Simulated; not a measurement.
# Li6P6, r2SCAN: a self-consistent calculation at fixed positions

Program: an electronic-structure code (development build), plane waves with its own PAW datasets. The cell is a known structure type with other elements put in, at an estimated volume, with no exact symmetry. It was generated, and needn't be a real material.

## Input

Lengths are in Å, energies in eV and positions fractional. Keys for the starting density, mixing and convergence are left out.

```yaml
crystal:
  lattice:
    - [-0.03624196, 3.41705709, 0.00795226]
    - [7.01045661, -1.78430462, 0.02020026]
    - [1.62054025, -0.03760893, -8.40650247]
  atoms:
    - { symbol: Li, position: [0.099035, 0.148976, 0.905699] }
    - { symbol: Li, position: [0.933458, 0.858461, 0.09259] }
    - { symbol: Li, position: [0.620482, 0.253392, 0.578299] }
    - { symbol: Li, position: [0.380026, 0.743541, 0.425587] }
    - { symbol: Li, position: [0.716177, 0.500319, 0.707721] }
    - { symbol: Li, position: [0.279798, 0.507748, 0.282382] }
    - { symbol: P, position: [0.671223, 0.305441, 0.313512] }
    - { symbol: P, position: [0.342419, 0.682202, 0.700958] }
    - { symbol: P, position: [0.680613, 0.312524, 0.955548] }
    - { symbol: P, position: [0.344144, 0.676641, 0.04948] }
    - { symbol: P, position: [0.03046, 0.074601, 0.666251] }
    - { symbol: P, position: [0.962395, 0.932429, 0.32981] }
kpoints:
  mp_grid: { grid: [6, 3, 2], shift: [0.0, 0.0, 0.5] }
magnetization:
  spin_polarized: false
scf:
  occupations: { method: fermi_dirac }
  lower_state_search: "off"
hamiltonian:
  pseudopotentials: { kind: paw }
  xc: r2scan
basis:
  ecutwfc: 500
```

## Result

- Free energy: -5776.5984 eV per cell, -481.3832 eV per atom (its zero depends on the PAW datasets)
- Energy extrapolated to zero smearing: -5776.4536 eV per cell
- Valence electrons: 48
- k-points at the start of the run: 18
- Spin: not polarised

Electrons near each atom are the smooth valence density's integral over a sphere (radii in Å: Li 1.40, P 1.39). The spheres may overlap, only waves up to 11 Å⁻¹ are summed, and the values aren't ionic charges.

| Atom | Electrons |
|---|---|
| Li 1 | 3.47 |
| Li 2 | 3.37 |
| Li 3 | 3.41 |
| Li 4 | 3.23 |
| Li 5 | 3.48 |
| Li 6 | 3.45 |
| P 7 | 4.14 |
| P 8 | 4.16 |
| P 9 | 4.15 |
| P 10 | 4.17 |
| P 11 | 4.16 |
| P 12 | 4.15 |

Long-wave Fourier components of the smooth valence density, as its integral over the cell times exp(-iG·r), in electrons:

| h k l | d, Å | Re | Im |
|---|---|---|---|
| 0 0 1 | 8.412 | -0.47 | 0.01 |
| 0 1 0 | 6.870 | -1.22 | -0.35 |
| 0 1 1 | 5.883 | 1.19 | -0.05 |
| 0 1 -1 | 4.894 | -4.13 | 0.44 |
| 0 0 2 | 4.206 | -2.45 | -0.16 |
| 0 1 2 | 3.927 | 5.68 | -0.14 |
| 0 2 0 | 3.435 | -4.55 | -0.81 |
| 0 2 1 | 3.409 | 5.75 | -0.15 |
| 1 -1 0 | 3.331 | 0.86 | 0.46 |
| 0 1 -2 | 3.323 | -0.67 | -0.57 |
| 1 0 0 | 3.300 | -0.32 | 0.01 |
| 1 -1 -1 | 3.151 | 0.35 | -0.20 |
| 1 0 1 | 3.115 | 1.37 | -0.67 |
| 1 -1 1 | 3.046 | 3.48 | 0.28 |

This state isn't known to be the ground state.
